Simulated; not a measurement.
# S4K2Ti3, a composed functional: a self-consistent calculation at fixed positions

Program: an electronic-structure code (development build), plane waves with its own PAW datasets. The cell is a known structure type with other elements put in, then strained and with its atoms displaced. It was generated, and needn't be a real material.

## Input

Lengths are in Å, energies in eV and positions fractional. Keys for the starting density, mixing and convergence are left out.

```yaml
crystal:
  lattice:
    - [3.281932, -0.178313, 5.36083]
    - [3.157936, -7.087113, 0.309563]
    - [2.992906, 0.159947, -5.188491]
  atoms:
    - { symbol: S, position: [0.546223, 0.212209, 0.170157] }
    - { symbol: S, position: [0.217476, 0.221501, 0.567357] }
    - { symbol: S, position: [0.444151, 0.750899, 0.786282] }
    - { symbol: S, position: [0.795977, 0.756938, 0.433744] }
    - { symbol: K, position: [0.170141, 0.676831, 0.143313] }
    - { symbol: K, position: [0.816838, 0.334876, 0.801638] }
    - { symbol: Ti, position: [0.492668, 0.001155, 0.485916] }
    - { symbol: Ti, position: [0.006779, 0.991287, 0.485836] }
    - { symbol: Ti, position: [0.55159, 0.988835, 0.003691] }
kpoints:
  mp_grid: { grid: [2, 2, 2], shift: [0, 0, 0] }
magnetization:
  spin_polarized: false
scf:
  occupations: { method: fermi_dirac }
hamiltonian:
  pseudopotentials: { kind: paw }
  xc:
    exchange: pbe
    correlation: pbe
    exx: { coeff: 0.139, omega: 0.219 }
total_charge: 1
basis:
  ecutwfc: 420
```

## Result

The hybrid ran on the mesh above. Its free energy and density were then corrected to a 4×3×4 mesh, by adding the change that a PBE run showed between the two meshes.

- Free energy: -14199.3709 eV per cell, -1577.7079 eV per atom (its zero depends on the PAW datasets)
- Valence electrons: 77
- k-points at the start of the run: 8
- Spin: not polarised

Electrons near each atom are the smooth valence density's integral over a sphere (radii in Å: S 1.32, K 1.40, Ti 1.40). The spheres may overlap, only waves up to 11 Å⁻¹ are summed, and the values aren't ionic charges.

| Atom | Electrons |
|---|---|
| S 1 | 5.53 |
| S 2 | 5.41 |
| S 3 | 5.34 |
| S 4 | 5.38 |
| K 5 | 7.80 |
| K 6 | 7.79 |
| Ti 7 | 10.77 |
| Ti 8 | 10.81 |
| Ti 9 | 11.19 |

Long-wave Fourier components of the smooth valence density, as its integral over the cell times exp(-iG·r), in electrons:

| h k l | d, Å | Re | Im |
|---|---|---|---|
| 0 1 0 | 7.067 | 27.1 | 1.81 |
| 1 0 -1 | 5.261 | -6.97 | 2.85 |
| 1 1 0 | 5.205 | -8.20 | 2.30 |
| 1 0 0 | 5.079 | -9.42 | 2.18 |
| 0 0 1 | 4.977 | -8.04 | -0.30 |
| 0 1 1 | 4.884 | -6.88 | -2.51 |
| 1 1 -1 | 4.354 | -15.5 | 3.43 |
| 1 -1 -1 | 4.097 | -15.7 | 4.68 |
| 1 2 0 | 3.649 | -16.2 | 3.81 |
| 0 1 -1 | 3.561 | -16.2 | 3.84 |
| 0 2 0 | 3.534 | 5.33 | -0.03 |
| 1 -1 0 | 3.521 | -15.2 | 0.56 |
| 0 2 1 | 3.460 | -16.1 | -2.92 |
| 1 1 1 | 3.134 | 14.2 | 5.75 |

This state isn't known to be the ground state.
